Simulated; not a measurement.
# Ag4K8F15, PBE: a self-consistent calculation at fixed positions

Program: an electronic-structure code (development build), plane waves with its own PAW datasets. The cell is a crystal's, with a point defect. It was generated, and needn't be a real material.

## Input

Lengths are in Å, energies in eV and positions fractional. Keys for the starting density, mixing and convergence are left out.

```yaml
crystal:
  lattice:
    - [9.18771, 6.223441, 0.113084]
    - [3.044279, -6.196586, -0.020485]
    - [-0.048202, -0.044464, -6.399152]
  atoms:
    - { symbol: Ag, position: [0.222366, 0.200665, 0.484564] }
    - { symbol: Ag, position: [0.737238, 0.718635, 0.497783] }
    - { symbol: Ag, position: [0.999124, 0.998367, 0.00391] }
    - { symbol: Ag, position: [0.469875, 0.476774, 0.980234] }
    - { symbol: K, position: [0.065857, 0.765391, 0.494264] }
    - { symbol: K, position: [0.56713, 0.276371, 0.532589] }
    - { symbol: K, position: [0.1985, 0.472771, 0.94057] }
    - { symbol: K, position: [0.697485, 0.979031, 0.952561] }
    - { symbol: K, position: [0.405547, 0.655099, 0.494311] }
    - { symbol: K, position: [0.907025, 0.245066, 0.552346] }
    - { symbol: K, position: [0.338493, 0.044166, 0.033181] }
    - { symbol: K, position: [0.82442, 0.513562, 0.998004] }
    - { symbol: F, position: [0.314658, 0.997109, 0.460402] }
    - { symbol: F, position: [0.842713, 0.475789, 0.415942] }
    - { symbol: F, position: [0.395789, 0.742029, 0.917733] }
    - { symbol: F, position: [0.163564, 0.484577, 0.620199] }
    - { symbol: F, position: [0.664886, 0.987796, 0.545172] }
    - { symbol: F, position: [0.053959, 0.752628, 0.083266] }
    - { symbol: F, position: [0.567603, 0.27048, 0.067754] }
    - { symbol: F, position: [0.147933, 0.057876, 0.781657] }
    - { symbol: F, position: [0.641391, 0.5623, 0.739151] }
    - { symbol: F, position: [0.098463, 0.162946, 0.270242] }
    - { symbol: F, position: [0.625878, 0.655114, 0.244516] }
    - { symbol: F, position: [0.33668, 0.396746, 0.239575] }
    - { symbol: F, position: [0.868152, 0.92705, 0.285994] }
    - { symbol: F, position: [0.379089, 0.32604, 0.725648] }
    - { symbol: F, position: [0.875857, 0.833667, 0.740317] }
kpoints:
  mp_grid: { grid: [2, 3, 3], shift: [0.0, 0.0, 0.5] }
magnetization:
  spin_polarized: false
scf:
  occupations: { method: fermi_dirac, width: 0.0576 }
  lower_state_search: "off"
hamiltonian:
  pseudopotentials: { kind: paw }
  xc: pbe
total_charge: -1
basis:
  ecutwfc: 420
```

## Result

- Free energy: -54794.0810 eV per cell, -2029.4104 eV per atom (its zero depends on the PAW datasets)
- Energy extrapolated to zero smearing: -54794.0158 eV per cell
- Valence electrons: 254
- k-points at the start of the run: 10
- Spin: not polarised

Electrons near each atom are the smooth valence density's integral over a sphere (radii in Å: Ag 1.40, K 1.40, F 0.96). The spheres may overlap, only waves up to 11 Å⁻¹ are summed, and the values aren't ionic charges.

| Atom | Electrons |
|---|---|
| Ag 1 | 18.51 |
| Ag 2 | 18.18 |
| Ag 3 | 18.19 |
| Ag 4 | 18.22 |
| K 5 | 7.86 |
| K 6 | 7.91 |
| K 7 | 8.04 |
| K 8 | 7.83 |
| K 9 | 7.86 |
| K 10 | 8.06 |
| K 11 | 7.88 |
| K 12 | 7.82 |
| F 13 | 6.77 |
| F 14 | 6.74 |
| F 15 | 6.69 |
| F 16 | 6.73 |
| F 17 | 6.70 |
| F 18 | 6.75 |
| F 19 | 6.71 |
| F 20 | 6.69 |
| F 21 | 6.71 |
| F 22 | 6.74 |
| F 23 | 6.68 |
| F 24 | 6.71 |
| F 25 | 6.65 |
| F 26 | 6.71 |
| F 27 | 6.67 |

Long-wave Fourier components of the smooth valence density, as its integral over the cell times exp(-iG·r), in electrons:

| h k l | d, Å | Re | Im |
|---|---|---|---|
| 1 0 0 | 10.989 | -1.24 | -7.07 |
| 0 1 0 | 6.838 | -3.04 | -0.18 |
| 0 0 1 | 6.398 | -8.76 | 5.34 |
| 1 -1 0 | 6.203 | 80.9 | -11.8 |
| 1 0 -1 | 5.577 | -8.41 | -1.44 |
| 2 0 0 | 5.494 | -10.2 | 0.57 |
| 1 0 1 | 5.482 | -4.93 | -13.7 |
| 1 1 0 | 5.476 | 0.94 | 4.61 |
| 0 1 1 | 4.679 | -2.47 | -2.83 |
| 0 1 -1 | 4.665 | 0.32 | 7.95 |
| 2 -1 0 | 4.605 | 4.19 | -7.68 |
| 1 -1 -1 | 4.485 | 8.78 | 0.70 |
| 1 -1 1 | 4.423 | -2.32 | -4.48 |
| 2 0 -1 | 4.210 | 45.7 | 12.9 |

This state isn't known to be the ground state.
